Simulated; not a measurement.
# InSe, LDA: a self-consistent calculation at fixed positions

Program: an electronic-structure code (development build), plane waves with its own PAW datasets. The cell is a known structure type with other elements put in, at an estimated volume. It was generated, and needn't be a real material.

## Input

Lengths are in Å, energies in eV and positions fractional. Keys for the starting density, mixing and convergence are left out.

```yaml
crystal:
  lattice:
    - [0.0, 2.794353, 2.794353]
    - [2.794353, 0.0, 2.794353]
    - [2.794353, 2.794353, 0.0]
  atoms:
    - { symbol: In, position: [0.0, 0.0, 0.0] }
    - { symbol: Se, position: [0.5, 0.5, 0.5] }
kpoints:
  mp_grid: { grid: [6, 6, 6], shift: [0.0, 0.0, 0.0] }
magnetization:
  spin_polarized: false
scf:
  occupations: { method: fermi_dirac }
  lower_state_search: "off"
hamiltonian:
  pseudopotentials: { kind: paw }
  xc: lda
basis:
  ecutwfc: 420
```

## Result

- Free energy: -10841.2031 eV per cell, -5420.6015 eV per atom (its zero depends on the PAW datasets)
- Energy extrapolated to zero smearing: -10841.1819 eV per cell
- Valence electrons: 29
- k-points at the start of the run: 16
- Spin: not polarised

Electrons near each atom are the smooth valence density's integral over a sphere (radii in Å: In 1.40, Se 1.40). The spheres may overlap, only waves up to 11 Å⁻¹ are summed, and the values aren't ionic charges.

| Atom | Electrons |
|---|---|
| In 1 | 11.49 |
| Se 2 | 15.06 |

Long-wave Fourier components of the smooth valence density, as its integral over the cell times exp(-iG·r), in electrons:

| h k l | d, Å | Re | Im |
|---|---|---|---|
| 0 0 1 | 3.227 | -3.39 | 0.00 |
| 0 1 0 | 3.227 | -3.39 | 0.00 |
| 1 0 0 | 3.227 | -3.39 | 0.00 |
| 1 1 1 | 3.227 | -3.39 | 0.00 |
| 0 1 1 | 2.794 | 17.5 | 0.00 |
| 1 0 1 | 2.794 | 17.5 | 0.00 |
| 1 1 0 | 2.794 | 17.5 | 0.00 |
| 0 1 -1 | 1.976 | 12.3 | 0.00 |
| 1 0 -1 | 1.976 | 12.3 | 0.00 |
| 1 1 2 | 1.976 | 12.3 | 0.00 |
| 1 2 1 | 1.976 | 12.3 | 0.00 |
| 1 -1 0 | 1.976 | 12.3 | 0.00 |
| 2 1 1 | 1.976 | 12.3 | 0.00 |
| 0 1 2 | 1.685 | -2.88 | 0.00 |

This state isn't known to be the ground state.
